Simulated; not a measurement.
# BePd, r2SCANh: a self-consistent calculation at fixed positions

Program: an electronic-structure code (development build), plane waves with its own PAW datasets. The cell matches entry 9008808 of the Crystallography Open Database, at 1.008 times its volume per atom.

## Input

Lengths are in Å, energies in eV and positions fractional. Keys for the starting density, mixing and convergence are left out.

```yaml
crystal:
  lattice:
    - [2.820475, 0.0, 0.0]
    - [0.0, 2.820475, 0.0]
    - [0.0, 0.0, 2.820475]
  atoms:
    - { symbol: Be, position: [0.0, 0.0, 0.0] }
    - { symbol: Pd, position: [0.5, 0.5, 0.5] }
kpoints:
  mp_grid: { grid: [4, 4, 4], shift: [0, 0, 0] }
magnetization:
  spin_polarized: false
scf:
  occupations: { method: gaussian, width: 0.1519 }
hamiltonian:
  pseudopotentials: { kind: paw }
  xc: r2scanh
basis:
  ecutwfc: 500
```

## Result

The hybrid ran on the mesh above. Its free energy and density were then corrected to a 6×6×6 mesh, by adding the change that an r2SCAN run showed between the two meshes.

- Free energy: -7079.7701 eV per cell, -3539.8850 eV per atom (its zero depends on the PAW datasets)
- Valence electrons: 20
- k-points at the start of the run: 10
- Spin: not polarised

Electrons near each atom are the smooth valence density's integral over a sphere (radii in Å: Be 1.31, Pd 1.40). The spheres may overlap, only waves up to 11 Å⁻¹ are summed, and the values aren't ionic charges.

| Atom | Electrons |
|---|---|
| Be 1 | 2.14 |
| Pd 2 | 17.60 |

Long-wave Fourier components of the smooth valence density, as its integral over the cell times exp(-iG·r), in electrons:

| h k l | d, Å | Re | Im |
|---|---|---|---|
| 0 0 1 | 2.821 | -10.6 | 0.00 |
| 0 1 0 | 2.821 | -10.6 | 0.00 |
| 1 0 0 | 2.821 | -10.6 | 0.00 |
| 0 1 1 | 1.994 | 7.33 | 0.00 |
| 0 1 -1 | 1.994 | 7.33 | 0.00 |
| 1 0 1 | 1.994 | 7.33 | 0.00 |
| 1 0 -1 | 1.994 | 7.33 | 0.00 |
| 1 1 0 | 1.994 | 7.33 | 0.00 |
| 1 -1 0 | 1.994 | 7.33 | 0.00 |
| 1 1 1 | 1.628 | -5.17 | 0.00 |
| 1 1 -1 | 1.628 | -5.17 | 0.00 |
| 1 -1 1 | 1.628 | -5.17 | 0.00 |
| 1 -1 -1 | 1.628 | -5.17 | 0.00 |
| 0 0 2 | 1.410 | 3.50 | 0.00 |

This state isn't known to be the ground state.
